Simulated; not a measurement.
# Cr4P4, PBE: a self-consistent calculation at fixed positions

Program: an electronic-structure code (development build), plane waves with its own PAW datasets. The cell is strained, with displaced atoms. It was generated, and needn't be a real material.

## Input

Lengths are in Å, energies in eV and positions fractional. Keys for the starting density, mixing and convergence are left out.

```yaml
crystal:
  lattice:
    - [6.037987, -0.061173, -0.138076]
    - [-0.055262, 5.59261, -0.049636]
    - [-0.072757, -0.028953, 3.160215]
  atoms:
    - { symbol: Cr, position: [0.163121, 0.998312, 0.267553] }
    - { symbol: Cr, position: [0.852894, 0.003321, 0.754556] }
    - { symbol: Cr, position: [0.668572, 0.50578, 0.75966] }
    - { symbol: Cr, position: [0.335156, 0.501802, 0.257275] }
    - { symbol: P, position: [0.623931, 0.206386, 0.257615] }
    - { symbol: P, position: [0.369525, 0.79454, 0.762039] }
    - { symbol: P, position: [0.137301, 0.30149, 0.746404] }
    - { symbol: P, position: [0.8749, 0.70892, 0.241236] }
kpoints:
  mp_grid: { grid: [3, 3, 6], shift: [0.5, 0.0, 0.0] }
magnetization:
  spin_polarized: false
scf:
  occupations: { method: fermi_dirac }
  lower_state_search: "off"
hamiltonian:
  pseudopotentials: { kind: paw }
  xc: pbe
basis:
  ecutwfc: 420
```

## Result

- Free energy: -16535.5879 eV per cell, -2066.9485 eV per atom (its zero depends on the PAW datasets)
- Energy extrapolated to zero smearing: -16535.4635 eV per cell
- Valence electrons: 76
- k-points at the start of the run: 28
- Spin: not polarised

Electrons near each atom are the smooth valence density's integral over a sphere (radii in Å: Cr 1.40, P 1.39). The spheres may overlap, only waves up to 11 Å⁻¹ are summed, and the values aren't ionic charges.

| Atom | Electrons |
|---|---|
| Cr 1 | 14.07 |
| Cr 2 | 14.00 |
| Cr 3 | 14.00 |
| Cr 4 | 14.10 |
| P 5 | 4.85 |
| P 6 | 4.95 |
| P 7 | 5.02 |
| P 8 | 5.04 |

Long-wave Fourier components of the smooth valence density, as the integral over the cell of the density times exp(-iG·r), in electrons:

| h k l | d, Å | Re | Im |
|---|---|---|---|
| 1 0 0 | 6.032 | 1.39 | -0.87 |
| 0 1 0 | 5.591 | -0.10 | 0.53 |
| 1 -1 0 | 4.143 | 21.5 | -0.55 |
| 1 1 0 | 4.059 | 21.3 | -0.68 |
| 0 0 1 | 3.157 | -0.53 | 0.04 |
| 2 0 0 | 3.016 | -16.7 | 0.94 |
| 1 0 -1 | 2.852 | 25.7 | 0.94 |
| 0 2 0 | 2.796 | 30.6 | -0.81 |
| 0 1 -1 | 2.772 | -0.96 | 0.31 |
| 1 0 1 | 2.746 | -26.0 | 2.72 |
| 0 1 1 | 2.728 | -0.83 | 0.27 |
| 2 -1 0 | 2.678 | 6.99 | 0.64 |
| 2 1 0 | 2.632 | -2.02 | 0.37 |
| 1 -2 0 | 2.557 | -1.46 | -0.75 |

This state isn't known to be the ground state. Spin polarisation was switched off, and a magnetic state may lie much lower.
